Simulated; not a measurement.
# Ba2S6Ta2, PBE: a self-consistent calculation at fixed positions

Program: an electronic-structure code (development build), plane waves with its own PAW datasets. The cell is strained, with displaced atoms. It was generated, and needn't be a real material.

## Input

Lengths are in Å, energies in eV and positions fractional. Keys for the starting density, mixing and convergence are left out.

```yaml
crystal:
  lattice:
    - [6.90265, -0.046498, -0.150915]
    - [-3.491594, 6.094022, -0.031993]
    - [-0.126622, -0.104101, 5.846058]
  atoms:
    - { symbol: Ba, position: [0.322123, 0.639948, 0.683789] }
    - { symbol: Ba, position: [0.711925, 0.278066, 0.268573] }
    - { symbol: S, position: [0.174941, 0.348119, 0.227549] }
    - { symbol: S, position: [0.884561, 0.169835, 0.739696] }
    - { symbol: S, position: [0.663993, 0.81625, 0.247292] }
    - { symbol: S, position: [0.824392, 0.630743, 0.742699] }
    - { symbol: S, position: [0.173391, 0.833428, 0.291343] }
    - { symbol: S, position: [0.327494, 0.13908, 0.730892] }
    - { symbol: Ta, position: [0.988289, 0.998394, 0.026433] }
    - { symbol: Ta, position: [0.022941, 0.007025, 0.462853] }
kpoints:
  mp_grid: { grid: [3, 3, 3], shift: [0.5, 0.0, 0.0] }
magnetization:
  spin_polarized: false
scf:
  occupations: { method: fermi_dirac }
  lower_state_search: "off"
hamiltonian:
  pseudopotentials: { kind: paw }
  xc: pbe
basis:
  ecutwfc: 420
```

## Result

- Free energy: -37188.7836 eV per cell, -3718.8784 eV per atom (its zero depends on the PAW datasets)
- Energy extrapolated to zero smearing: -37188.7570 eV per cell
- Valence electrons: 82
- k-points at the start of the run: 14
- Spin: not polarised

Electrons near each atom are the smooth valence density's integral over a sphere (radii in Å: Ba 1.40, S 1.32, Ta 1.40). The spheres may overlap, only waves up to 11 Å⁻¹ are summed, and the values aren't ionic charges.

| Atom | Electrons |
|---|---|
| Ba 1 | 7.32 |
| Ba 2 | 7.34 |
| S 3 | 5.48 |
| S 4 | 5.55 |
| S 5 | 5.49 |
| S 6 | 5.24 |
| S 7 | 5.57 |
| S 8 | 5.43 |
| Ta 9 | 11.39 |
| Ta 10 | 11.65 |

Long-wave Fourier components of the smooth valence density, as its integral over the cell times exp(-iG·r), in electrons:

| h k l | d, Å | Re | Im |
|---|---|---|---|
| 0 1 0 | 6.067 | 19.3 | -1.66 |
| 1 -1 0 | 6.034 | 16.7 | 3.02 |
| 1 0 0 | 5.959 | 21.9 | -1.39 |
| 0 0 1 | 5.839 | -5.24 | -4.36 |
| 1 0 -1 | 4.292 | -2.33 | 7.03 |
| 0 1 -1 | 4.285 | 2.34 | 4.01 |
| 1 -1 -1 | 4.240 | 1.90 | 2.17 |
| 1 -1 1 | 4.154 | 2.65 | 0.75 |
| 0 1 1 | 4.134 | -1.26 | -6.74 |
| 1 0 1 | 4.059 | 4.03 | 0.71 |
| 1 -2 0 | 3.511 | 15.4 | -4.52 |
| 1 1 0 | 3.467 | 17.0 | -2.33 |
| 2 -1 0 | 3.449 | 15.7 | -1.91 |
| 1 1 -1 | 3.053 | -3.99 | 4.70 |

This state isn't known to be the ground state.
